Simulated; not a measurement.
# Pr2Pd2K2O6, PBE: a self-consistent calculation at fixed positions

Program: an electronic-structure code (development build), plane waves with its own PAW datasets. The cell is a slab in vacuum. It was generated, and needn't be a real material.

## Input

Lengths are in Å, energies in eV and positions fractional. Keys for the starting density, mixing and convergence are left out.

```yaml
crystal:
  lattice:
    - [7.089592, 0.0, 0.0]
    - [-1.101648, -3.923551, 0.0]
    - [0.0, 0.0, 14.391797]
  atoms:
    - { symbol: Pr, position: [0.383298, 0.699704, 0.125054] }
    - { symbol: Pr, position: [0.800849, 0.424051, 0.23116] }
    - { symbol: Pd, position: [0.146116, 0.132782, 0.303291] }
    - { symbol: Pd, position: [0.03982, 0.01327, 0.082584] }
    - { symbol: K, position: [0.003154, 0.512007, 0.46024] }
    - { symbol: K, position: [0.488676, 0.758946, 0.393954] }
    - { symbol: O, position: [0.713341, 0.849278, 0.10779] }
    - { symbol: O, position: [0.465557, 0.243012, 0.24162] }
    - { symbol: O, position: [0.021893, 0.495041, 0.082007] }
    - { symbol: O, position: [0.17125, 0.547747, 0.260748] }
    - { symbol: O, position: [0.344676, 0.254839, 0.02025] }
    - { symbol: O, position: [0.861092, 0.897369, 0.330691] }
kpoints:
  mp_grid: { grid: [3, 5, 1], shift: [0.5, 0.5, 0.0] }
magnetization:
  spin_polarized: false
scf:
  occupations: { method: fermi_dirac }
  lower_state_search: "off"
hamiltonian:
  pseudopotentials: { kind: paw }
  xc: pbe
basis:
  ecutwfc: 420
```

## Result

- Free energy: -34296.9237 eV per cell, -2858.0770 eV per atom (its zero depends on the PAW datasets)
- Energy extrapolated to zero smearing: -34296.5028 eV per cell
- Valence electrons: 116
- k-points at the start of the run: 8
- Spin: not polarised

Electrons near each atom are the smooth valence density's integral over a sphere (radii in Å: Pr 1.40, Pd 1.40, K 1.40, O 0.95). The spheres may overlap, only waves up to 11 Å⁻¹ are summed, and the values aren't ionic charges.

| Atom | Electrons |
|---|---|
| Pr 1 | 10.35 |
| Pr 2 | 10.37 |
| Pd 3 | 17.75 |
| Pd 4 | 17.22 |
| K 5 | 7.85 |
| K 6 | 7.85 |
| O 7 | 5.52 |
| O 8 | 5.55 |
| O 9 | 5.58 |
| O 10 | 5.72 |
| O 11 | 5.44 |
| O 12 | 5.61 |

Long-wave Fourier components of the smooth valence density, as its integral over the cell times exp(-iG·r), in electrons:

| h k l | d, Å | Re | Im |
|---|---|---|---|
| 0 0 1 | 14.392 | 17.6 | -78.4 |
| 0 0 2 | 7.196 | -11.2 | -12.6 |
| 1 0 0 | 6.826 | 23.1 | -16.6 |
| 1 0 1 | 6.167 | -7.12 | -19.1 |
| 1 0 -1 | 6.167 | 11.8 | 8.67 |
| 1 0 2 | 4.952 | 3.52 | -3.88 |
| 1 0 -2 | 4.952 | 1.16 | 1.83 |
| 0 0 3 | 4.797 | 9.88 | -17.0 |
| 1 0 3 | 3.925 | 4.89 | -17.8 |
| 1 0 -3 | 3.925 | 6.74 | -4.48 |
| 0 1 0 | 3.924 | 5.21 | -2.73 |
| 1 -1 0 | 3.886 | 16.8 | 5.49 |
| 0 1 1 | 3.785 | 4.21 | -6.37 |
| 0 1 -1 | 3.785 | 11.4 | 2.01 |

This state isn't known to be the ground state.
